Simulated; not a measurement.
# AsF8Cr2Ag, PBEsol: a self-consistent calculation at fixed positions

Program: an electronic-structure code (development build), plane waves with its own PAW datasets. The cell is a known structure type with other elements put in, at an estimated volume. It was generated, and needn't be a real material.

## Input

Lengths are in Å, energies in eV and positions fractional. Keys for the starting density, mixing and convergence are left out.

```yaml
crystal:
  lattice:
    - [0.0, 5.266246, 0.0]
    - [5.266246, 0.0, 0.0]
    - [2.633123, 2.633123, -6.140946]
  atoms:
    - { symbol: As, position: [0.5, 0.5, 0.0] }
    - { symbol: F, position: [0.2014, 0.3248, 0.8494] }
    - { symbol: F, position: [0.6752, 0.0508, 0.1506] }
    - { symbol: F, position: [0.9492, 0.8258, 0.8494] }
    - { symbol: F, position: [0.1742, 0.7986, 0.1506] }
    - { symbol: Cr, position: [0.0, 0.0, 0.0] }
    - { symbol: F, position: [0.7886, 0.4021, 0.6616] }
    - { symbol: F, position: [0.5979, 0.4502, 0.3384] }
    - { symbol: F, position: [0.5498, 0.9363, 0.6616] }
    - { symbol: F, position: [0.0637, 0.2114, 0.3384] }
    - { symbol: Ag, position: [0.25, 0.75, 0.5] }
    - { symbol: Cr, position: [0.75, 0.25, 0.5] }
kpoints:
  mp_grid: { grid: [4, 4, 3], shift: [0.5, 0.5, 0.0] }
magnetization:
  spin_polarized: false
scf:
  occupations: { method: methfessel_paxton, width: 0.1194 }
  lower_state_search: "off"
hamiltonian:
  pseudopotentials: { kind: paw }
  xc: pbesol
basis:
  ecutwfc: 420
```

## Result

- Free energy: -25430.3062 eV per cell, -2119.1922 eV per atom (its zero depends on the PAW datasets)
- Energy extrapolated to zero smearing: -25430.3029 eV per cell
- Valence electrons: 118
- k-points at the start of the run: 24
- Spin: not polarised

Electrons near each atom are the smooth valence density's integral over a sphere (radii in Å: As 1.40, F 0.96, Cr 1.40, Ag 1.40). The spheres may overlap, only waves up to 11 Å⁻¹ are summed, and the values aren't ionic charges.

| Atom | Electrons |
|---|---|
| As 1 | 13.46 |
| F 2 | 6.71 |
| F 3 | 6.71 |
| F 4 | 6.71 |
| F 5 | 6.71 |
| Cr 6 | 15.51 |
| F 7 | 6.74 |
| F 8 | 6.74 |
| F 9 | 6.74 |
| F 10 | 6.74 |
| Ag 11 | 17.75 |
| Cr 12 | 16.12 |

Long-wave Fourier components of the smooth valence density, as its integral over the cell times exp(-iG·r), in electrons:

| h k l | d, Å | Re | Im |
|---|---|---|---|
| 0 0 1 | 6.141 | -2.13 | 0.00 |
| 0 1 0 | 4.840 | 3.17 | -0.81 |
| 1 0 0 | 4.840 | 3.17 | 0.81 |
| 0 1 1 | 4.840 | 3.17 | 0.81 |
| 1 0 1 | 4.840 | 3.17 | -0.81 |
| 1 1 1 | 3.724 | -4.97 | 0.00 |
| 1 -1 0 | 3.724 | -4.97 | 0.00 |
| 0 1 2 | 3.232 | 7.52 | -4.64 |
| 0 1 -1 | 3.232 | 7.52 | 4.64 |
| 1 0 2 | 3.232 | 7.52 | 4.64 |
| 1 0 -1 | 3.232 | 7.52 | -4.64 |
| 1 1 0 | 3.184 | 43.6 | 0.04 |
| 1 -1 1 | 3.184 | 43.6 | 0.04 |
| 1 -1 -1 | 3.184 | 43.6 | -0.04 |

This state isn't known to be the ground state.
